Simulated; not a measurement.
# NaI, revPBE0: a self-consistent calculation at fixed positions

Program: an electronic-structure code (development build), plane waves with its own PAW datasets. The cell matches entry 9008681 of the Crystallography Open Database, at 0.976 times its volume per atom.

## Input

Lengths are in Å, energies in eV and positions fractional. Keys for the starting density, mixing and convergence are left out.

```yaml
crystal:
  lattice:
    - [0.0, 3.210237, 3.210237]
    - [3.210237, 0.0, 3.210237]
    - [3.210237, 3.210237, 0.0]
  atoms:
    - { symbol: Na, position: [0.0, 0.0, 0.0] }
    - { symbol: I, position: [0.5, 0.5, 0.5] }
kpoints:
  mp_grid: { grid: [3, 3, 3], shift: [0, 0, 0] }
magnetization:
  spin_polarized: false
scf:
  occupations: { method: cold, width: 0.2796 }
hamiltonian:
  pseudopotentials: { kind: paw }
  xc: revpbe0
basis:
  ecutwfc: 420
```

## Result

The hybrid ran on the mesh above. Its free energy and density were then corrected to a 5×5×5 mesh, by adding the change that a revPBE run showed between the two meshes.

- Free energy: -9012.5003 eV per cell, -4506.2501 eV per atom (its zero depends on the PAW datasets)
- Valence electrons: 26
- k-points at the start of the run: 4
- Spin: not polarised

Electrons near each atom are the smooth valence density's integral over a sphere (radii in Å: Na 1.40, I 1.40). The spheres may overlap, only waves up to 11 Å⁻¹ are summed, and the values aren't ionic charges.

| Atom | Electrons |
|---|---|
| Na 1 | 8.18 |
| I 2 | 15.18 |

Long-wave Fourier components of the smooth valence density, as its integral over the cell times exp(-iG·r), in electrons:

| h k l | d, Å | Re | Im |
|---|---|---|---|
| 0 0 1 | 3.707 | -4.79 | 0.00 |
| 0 1 0 | 3.707 | -4.79 | 0.00 |
| 1 0 0 | 3.707 | -4.79 | 0.00 |
| 1 1 1 | 3.707 | -4.79 | 0.00 |
| 0 1 1 | 3.210 | 17.5 | 0.00 |
| 1 0 1 | 3.210 | 17.5 | 0.00 |
| 1 1 0 | 3.210 | 17.5 | 0.00 |
| 0 1 -1 | 2.270 | 13.4 | 0.00 |
| 1 0 -1 | 2.270 | 13.4 | 0.00 |
| 1 1 2 | 2.270 | 13.4 | 0.00 |
| 1 2 1 | 2.270 | 13.4 | 0.00 |
| 1 -1 0 | 2.270 | 13.4 | 0.00 |
| 2 1 1 | 2.270 | 13.4 | 0.00 |
| 0 1 2 | 1.936 | -0.93 | 0.00 |

This state isn't known to be the ground state.
